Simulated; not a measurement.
# Re4Ni4P4, r2SCAN: a self-consistent calculation at fixed positions

Program: an electronic-structure code (development build), plane waves with its own PAW datasets. The cell is a known structure type with other elements put in, at an estimated volume. It was generated, and needn't be a real material.

## Input

Lengths are in Å, energies in eV and positions fractional. Keys for the starting density, mixing and convergence are left out.

```yaml
crystal:
  lattice:
    - [6.186268, 0.0, 0.0]
    - [0.0, 3.527969, 0.0]
    - [0.0, 0.0, 7.178612]
  atoms:
    - { symbol: Re, position: [0.021, 0.25, 0.18] }
    - { symbol: Re, position: [0.479, 0.75, 0.68] }
    - { symbol: Re, position: [0.521, 0.25, 0.32] }
    - { symbol: Re, position: [0.979, 0.75, 0.82] }
    - { symbol: Ni, position: [0.142, 0.25, 0.561] }
    - { symbol: Ni, position: [0.358, 0.75, 0.061] }
    - { symbol: Ni, position: [0.642, 0.25, 0.939] }
    - { symbol: Ni, position: [0.858, 0.75, 0.439] }
    - { symbol: P, position: [0.765, 0.25, 0.623] }
    - { symbol: P, position: [0.735, 0.75, 0.123] }
    - { symbol: P, position: [0.265, 0.25, 0.877] }
    - { symbol: P, position: [0.235, 0.75, 0.377] }
kpoints:
  mp_grid: { grid: [3, 5, 3], shift: [0.5, 0.0, 0.5] }
magnetization:
  spin_polarized: false
scf:
  occupations: { method: fermi_dirac }
  lower_state_search: "off"
hamiltonian:
  pseudopotentials: { kind: paw }
  xc: r2scan
basis:
  ecutwfc: 500
```

## Result

- Free energy: -69941.7048 eV per cell, -5828.4754 eV per atom (its zero depends on the PAW datasets)
- Energy extrapolated to zero smearing: -69941.5435 eV per cell
- Valence electrons: 152
- k-points at the start of the run: 12
- Spin: not polarised

Electrons near each atom are the smooth valence density's integral over a sphere (radii in Å: Re 1.40, Ni 1.38, P 1.39). The spheres may overlap, only waves up to 11 Å⁻¹ are summed, and the values aren't ionic charges.

| Atom | Electrons |
|---|---|
| Re 1 | 13.56 |
| Re 2 | 13.56 |
| Re 3 | 13.56 |
| Re 4 | 13.56 |
| Ni 5 | 18.17 |
| Ni 6 | 18.17 |
| Ni 7 | 18.17 |
| Ni 8 | 18.17 |
| P 9 | 5.17 |
| P 10 | 5.17 |
| P 11 | 5.17 |
| P 12 | 5.17 |

Long-wave Fourier components of the smooth valence density, as its integral over the cell times exp(-iG·r), in electrons:

| h k l | d, Å | Re | Im |
|---|---|---|---|
| 1 0 1 | 4.686 | -18.4 | 0.00 |
| 1 0 -1 | 4.686 | -18.4 | 0.00 |
| 0 0 2 | 3.589 | 17.9 | 0.00 |
| 0 1 1 | 3.166 | -5.15 | 0.00 |
| 0 1 -1 | 3.166 | 5.15 | 0.00 |
| 1 0 2 | 3.105 | -26.0 | 0.00 |
| 1 0 -2 | 3.105 | 26.0 | 0.00 |
| 2 0 0 | 3.093 | 13.9 | 0.00 |
| 2 0 1 | 2.841 | 11.4 | 0.00 |
| 2 0 -1 | 2.841 | -11.4 | 0.00 |
| 1 1 1 | 2.818 | 32.2 | 0.00 |
| 1 1 -1 | 2.818 | 32.2 | 0.00 |
| 1 -1 1 | 2.818 | -32.2 | 0.00 |
| 1 -1 -1 | 2.818 | -32.2 | 0.00 |

This state isn't known to be the ground state.
